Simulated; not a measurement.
# Cl6IrNb, revPBE: a self-consistent calculation at fixed positions

Program: an electronic-structure code (development build), plane waves with its own PAW datasets. The cell is a known structure type with other elements put in, at an estimated volume. It was generated, and needn't be a real material.

## Input

Lengths are in Å, energies in eV and positions fractional. Keys for the starting density, mixing and convergence are left out.

```yaml
crystal:
  lattice:
    - [3.371429, 5.839482, 0.0]
    - [-3.371429, 5.839482, 0.0]
    - [0.0, -3.892988, 5.894133]
  atoms:
    - { symbol: Cl, position: [0.3557, 0.1713, 0.2649] }
    - { symbol: Cl, position: [0.7379, 0.3557, 0.2649] }
    - { symbol: Cl, position: [0.1713, 0.7379, 0.2649] }
    - { symbol: Cl, position: [0.6443, 0.8287, 0.7351] }
    - { symbol: Cl, position: [0.2621, 0.6443, 0.7351] }
    - { symbol: Cl, position: [0.8287, 0.2621, 0.7351] }
    - { symbol: Ir, position: [0.0, 0.0, 0.0] }
    - { symbol: Nb, position: [0.5, 0.5, 0.5] }
kpoints:
  mp_grid: { grid: [3, 3, 3], shift: [0.0, 0.0, 0.5] }
magnetization:
  spin_polarized: false
scf:
  occupations: { method: fermi_dirac }
  lower_state_search: "off"
hamiltonian:
  pseudopotentials: { kind: paw }
  xc: revpbe
basis:
  ecutwfc: 420
```

## Result

- Free energy: -23000.1205 eV per cell, -2875.0151 eV per atom (its zero depends on the PAW datasets)
- Energy extrapolated to zero smearing: -23000.0456 eV per cell
- Valence electrons: 72
- k-points at the start of the run: 6
- Spin: not polarised

Electrons near each atom are the smooth valence density's integral over a sphere (radii in Å: Cl 1.28, Ir 1.40, Nb 1.40). The spheres may overlap, only waves up to 11 Å⁻¹ are summed, and the values aren't ionic charges.

| Atom | Electrons |
|---|---|
| Cl 1 | 6.23 |
| Cl 2 | 6.23 |
| Cl 3 | 6.23 |
| Cl 4 | 6.23 |
| Cl 5 | 6.23 |
| Cl 6 | 6.23 |
| Ir 7 | 15.44 |
| Nb 8 | 11.32 |

Long-wave Fourier components of the smooth valence density, as its integral over the cell times exp(-iG·r), in electrons:

| h k l | d, Å | Re | Im |
|---|---|---|---|
| 0 0 1 | 5.894 | 0.71 | 0.00 |
| 0 1 0 | 5.545 | 1.49 | 0.00 |
| 1 0 0 | 5.545 | 1.49 | 0.00 |
| 1 1 -1 | 5.545 | 1.49 | 0.00 |
| 0 1 -1 | 4.873 | 30.5 | 0.00 |
| 1 0 -1 | 4.873 | 30.5 | 0.00 |
| 1 1 0 | 4.873 | 30.5 | 0.00 |
| 1 1 -2 | 3.525 | 13.5 | 0.00 |
| 0 1 1 | 3.525 | 13.5 | 0.00 |
| 1 0 1 | 3.525 | 13.5 | 0.00 |
| 1 2 -1 | 3.371 | 8.32 | 0.00 |
| 1 -1 0 | 3.371 | 8.32 | 0.00 |
| 2 1 -1 | 3.371 | 8.32 | 0.00 |
| 0 1 -2 | 3.025 | 3.96 | 0.00 |

This state isn't known to be the ground state.
